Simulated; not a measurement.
# TeCu2Na2O6, a composed functional: a self-consistent calculation at fixed positions

Program: an electronic-structure code (development build), plane waves with its own PAW datasets. The cell matches entry 4309206 of the Crystallography Open Database, at 1.013 times its volume per atom.

## Input

Lengths are in Å, energies in eV and positions fractional. Keys for the starting density, mixing and convergence are left out.

```yaml
crystal:
  lattice:
    - [2.865395, 4.356471, 0.0]
    - [2.865395, -4.356471, 0.0]
    - [2.400988, 0.0, -5.45925]
  atoms:
    - { symbol: Te, position: [0.0, 0.0, 0.0] }
    - { symbol: Cu, position: [0.66475, 0.33525, 0.0] }
    - { symbol: Cu, position: [0.33525, 0.66475, 0.0] }
    - { symbol: Na, position: [0.18392, 0.81608, 0.5] }
    - { symbol: Na, position: [0.81608, 0.18392, 0.5] }
    - { symbol: O, position: [0.3568, 0.0304, 0.7879] }
    - { symbol: O, position: [0.9696, 0.6432, 0.2121] }
    - { symbol: O, position: [0.6432, 0.9696, 0.2121] }
    - { symbol: O, position: [0.0304, 0.3568, 0.7879] }
    - { symbol: O, position: [0.7574, 0.7574, 0.836] }
    - { symbol: O, position: [0.2426, 0.2426, 0.164] }
kpoints:
  mp_grid: { grid: [4, 4, 4], shift: [0.5, 0.5, 0.0] }
magnetization:
  spin_polarized: false
scf:
  occupations: { method: cold, width: 0.1338 }
  lower_state_search: "off"
hamiltonian:
  pseudopotentials: { kind: paw }
  xc:
    exchange: { pbe: { weight: 1.0, kappa: 1.145, mu: 0.1745 } }
    correlation: lyp
basis:
  ecutwfc: 420
```

## Result

- Free energy: -26510.3569 eV per cell, -2410.0324 eV per atom (its zero depends on the PAW datasets)
- Energy extrapolated to zero smearing: -26510.3602 eV per cell
- Valence electrons: 108
- k-points at the start of the run: 22
- Spin: not polarised

Electrons near each atom are the smooth valence density's integral over a sphere (radii in Å: Te 1.40, Cu 1.40, Na 1.40, O 0.95). The spheres may overlap, only waves up to 11 Å⁻¹ are summed, and the values aren't ionic charges.

| Atom | Electrons |
|---|---|
| Te 1 | 15.20 |
| Cu 2 | 18.87 |
| Cu 3 | 18.87 |
| Na 4 | 8.44 |
| Na 5 | 8.44 |
| O 6 | 5.72 |
| O 7 | 5.72 |
| O 8 | 5.72 |
| O 9 | 5.72 |
| O 10 | 5.72 |
| O 11 | 5.72 |

Long-wave Fourier components of the smooth valence density, as its integral over the cell times exp(-iG·r), in electrons:

| h k l | d, Å | Re | Im |
|---|---|---|---|
| 0 0 1 | 5.459 | 42.4 | 0.00 |
| 0 1 0 | 4.494 | 5.45 | 0.00 |
| 1 0 0 | 4.494 | 5.45 | 0.00 |
| 1 -1 0 | 4.356 | -13.5 | 0.00 |
| 0 1 1 | 4.266 | -9.01 | 0.00 |
| 1 0 1 | 4.266 | -9.01 | 0.00 |
| 1 -1 1 | 3.405 | 7.69 | 0.00 |
| 1 -1 -1 | 3.405 | 7.69 | 0.00 |
| 0 1 -1 | 2.999 | -10.9 | 0.00 |
| 1 0 -1 | 2.999 | -10.9 | 0.00 |
| 1 1 1 | 2.855 | 26.6 | 0.00 |
| 0 1 2 | 2.801 | -7.13 | 0.00 |
| 1 0 2 | 2.801 | -7.13 | 0.00 |
| 0 0 2 | 2.730 | 30.0 | 0.00 |

This state isn't known to be the ground state.
